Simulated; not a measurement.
# AlCu2Mn, a composed functional: a self-consistent calculation at fixed positions

Program: an electronic-structure code (development build), plane waves with its own PAW datasets. The cell is strained, with displaced atoms. It was generated, and needn't be a real material.

## Input

Lengths are in Å, energies in eV and positions fractional. Keys for the starting density, mixing and convergence are left out.

```yaml
crystal:
  lattice:
    - [0.00131, 3.050354, 2.994434]
    - [3.058299, -0.012953, 3.008697]
    - [3.076698, 3.083016, -0.031352]
  atoms:
    - { symbol: Al, position: [0.994592, 0.022672, 0.975237] }
    - { symbol: Cu, position: [0.242105, 0.236866, 0.254213] }
    - { symbol: Cu, position: [0.753057, 0.741735, 0.764008] }
    - { symbol: Mn, position: [0.500394, 0.496826, 0.491513] }
kpoints:
  mp_grid: { grid: [3, 3, 3], shift: [0, 0, 0] }
magnetization:
  spin_polarized: false
scf:
  occupations: { method: cold, width: 0.0303 }
hamiltonian:
  pseudopotentials: { kind: paw }
  xc:
    exchange: pbe
    correlation: pbe
    exx: { coeff: 0.258, omega: 0.276 }
basis:
  ecutwfc: 420
```

## Result

The hybrid ran on the mesh above. Its free energy and density were then corrected to a 5×5×5 mesh, by adding the change that a PBE run showed between the two meshes.

- Free energy: -17680.8591 eV per cell, -4420.2148 eV per atom (its zero depends on the PAW datasets)
- Valence electrons: 56
- k-points at the start of the run: 14
- Spin: not polarised

Electrons near each atom are the smooth valence density's integral over a sphere (radii in Å: Al 1.40, Cu 1.40, Mn 1.40). The spheres may overlap, only waves up to 11 Å⁻¹ are summed, and the values aren't ionic charges.

| Atom | Electrons |
|---|---|
| Al 1 | 2.13 |
| Cu 2 | 18.61 |
| Cu 3 | 18.62 |
| Mn 4 | 14.37 |

Long-wave Fourier components of the smooth valence density, as its integral over the cell times exp(-iG·r), in electrons:

| h k l | d, Å | Re | Im |
|---|---|---|---|
| 0 0 1 | 3.556 | -9.57 | -0.52 |
| 0 1 0 | 3.528 | -10.1 | -0.34 |
| 1 1 1 | 3.507 | -13.0 | -0.83 |
| 1 0 0 | 3.506 | -9.40 | 0.08 |
| 1 0 1 | 3.073 | -18.4 | 1.90 |
| 0 1 1 | 3.067 | -18.4 | 0.49 |
| 1 1 0 | 3.017 | -18.2 | -2.30 |
| 1 1 2 | 2.178 | 32.1 | 0.21 |
| 0 1 -1 | 2.169 | 32.0 | 2.77 |
| 1 -1 0 | 2.164 | 32.1 | -1.45 |
| 1 0 -1 | 2.157 | 32.0 | 1.31 |
| 1 2 1 | 2.145 | 31.7 | 2.94 |
| 2 1 1 | 2.137 | 31.7 | 1.50 |
| 1 0 2 | 1.861 | -9.17 | -0.57 |

This state isn't known to be the ground state.
